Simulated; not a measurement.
# Y6Si12Pt12, BLYP: a self-consistent calculation at fixed positions

Program: an electronic-structure code (development build), plane waves with its own PAW datasets. The cell is a slab in vacuum. It was generated, and needn't be a real material.

## Input

Lengths are in Å, energies in eV and positions fractional. Keys for the starting density, mixing and convergence are left out.

```yaml
crystal:
  lattice:
    - [4.256288, 0.0, 0.0]
    - [2.168443, 5.406384, 0.0]
    - [0.0, 0.0, 39.68009495]
  atoms:
    - { symbol: "Y", position: [0.887402, 0.244199, 0.28854466] }
    - { symbol: "Y", position: [0.721686, 0.56811, 0.38779764] }
    - { symbol: "Y", position: [0.575309, 0.832757, 0.48507422] }
    - { symbol: "Y", position: [0.41076, 0.140588, 0.58640595] }
    - { symbol: "Y", position: [0.270201, 0.417868, 0.68380677] }
    - { symbol: "Y", position: [0.129928, 0.70215, 0.7857868] }
    - { symbol: Si, position: [0.33798, 0.321855, 0.22887564] }
    - { symbol: Si, position: [0.21653, 0.610733, 0.32572614] }
    - { symbol: Si, position: [0.021181, 0.904397, 0.42645332] }
    - { symbol: Si, position: [0.849667, 0.228442, 0.52305098] }
    - { symbol: Si, position: [0.734521, 0.487674, 0.62080263] }
    - { symbol: Si, position: [0.562265, 0.796205, 0.72282466] }
    - { symbol: Si, position: [0.536293, 0.893802, 0.2507385] }
    - { symbol: Si, position: [0.429211, 0.17798, 0.35212711] }
    - { symbol: Si, position: [0.241079, 0.486214, 0.449912] }
    - { symbol: Si, position: [0.077851, 0.772703, 0.55097427] }
    - { symbol: Si, position: [0.932962, 0.107959, 0.64862793] }
    - { symbol: Si, position: [0.751637, 0.384788, 0.74878118] }
    - { symbol: Pt, position: [0.122517, 0.695536, 0.26434757] }
    - { symbol: Pt, position: [0.994741, 0.9867, 0.36440457] }
    - { symbol: Pt, position: [0.858088, 0.276472, 0.4614703] }
    - { symbol: Pt, position: [0.702125, 0.55539, 0.56143545] }
    - { symbol: Pt, position: [0.517676, 0.853678, 0.66314339] }
    - { symbol: Pt, position: [0.394794, 0.156643, 0.75775677] }
    - { symbol: Pt, position: [0.73077, 0.549807, 0.2142132] }
    - { symbol: Pt, position: [0.570228, 0.828345, 0.31275663] }
    - { symbol: Pt, position: [0.424829, 0.134177, 0.41090636] }
    - { symbol: Pt, position: [0.313462, 0.399091, 0.51186276] }
    - { symbol: Pt, position: [0.104506, 0.72543, 0.6083948] }
    - { symbol: Pt, position: [0.965886, 0.990562, 0.70766265] }
kpoints:
  mp_grid: { grid: [5, 4, 1], shift: [0.0, 0.5, 0.0] }
magnetization:
  spin_polarized: false
scf:
  occupations: { method: fermi_dirac }
  lower_state_search: "off"
hamiltonian:
  pseudopotentials: { kind: paw }
  xc: blyp
efield:
  axis: 3
  dipole_correction: true
basis:
  ecutwfc: 420
```

## Result

- Free energy: -181451.4992 eV per cell, -6048.3833 eV per atom (its zero depends on the PAW datasets)
- Energy extrapolated to zero smearing: -181451.2065 eV per cell
- Valence electrons: 330
- k-points at the start of the run: 10
- Spin: not polarised

Electrons near each atom are the smooth valence density's integral over a sphere (radii in Å: Y 1.40, Si 1.40, Pt 1.40). The spheres may overlap, only waves up to 11 Å⁻¹ are summed, and the values aren't ionic charges.

| Atom | Electrons |
|---|---|
| Y 1 | 8.79 |
| Y 2 | 8.80 |
| Y 3 | 8.80 |
| Y 4 | 8.81 |
| Y 5 | 8.81 |
| Y 6 | 8.71 |
| Si 7 | 3.38 |
| Si 8 | 3.65 |
| Si 9 | 3.69 |
| Si 10 | 4.06 |
| Si 11 | 3.73 |
| Si 12 | 3.85 |
| Si 13 | 3.77 |
| Si 14 | 3.90 |
| Si 15 | 3.77 |
| Si 16 | 3.77 |
| Si 17 | 3.70 |
| Si 18 | 3.48 |
| Pt 19 | 17.20 |
| Pt 20 | 17.24 |
| Pt 21 | 17.24 |
| Pt 22 | 17.32 |
| Pt 23 | 17.16 |
| Pt 24 | 17.08 |
| Pt 25 | 16.94 |
| Pt 26 | 17.22 |
| Pt 27 | 17.24 |
| Pt 28 | 17.32 |
| Pt 29 | 17.21 |
| Pt 30 | 17.18 |

Long-wave Fourier components of the smooth valence density, as its integral over the cell times exp(-iG·r), in electrons:

| h k l | d, Å | Re | Im |
|---|---|---|---|
| 0 0 1 | 39.680 | -168 | -3.68 |
| 0 0 2 | 19.840 | -48.4 | -1.86 |
| 0 0 3 | 13.227 | 36.3 | 1.84 |
| 0 0 4 | 9.920 | 37.2 | 4.21 |
| 0 0 5 | 7.936 | -2.59 | -0.48 |
| 0 0 6 | 6.613 | -25.4 | -5.42 |
| 0 0 7 | 5.669 | -5.02 | 2.35 |
| 0 1 0 | 5.406 | 5.37 | 17.1 |
| 0 1 1 | 5.357 | 4.71 | 20.5 |
| 0 1 -1 | 5.357 | -10.2 | -11.7 |
| 0 1 2 | 5.216 | -1.66 | -8.02 |
| 0 1 -2 | 5.216 | -44.3 | -58.9 |
| 0 1 3 | 5.005 | 4.39 | -16.7 |
| 0 1 -3 | 5.005 | 100 | 82.5 |

This state isn't known to be the ground state.
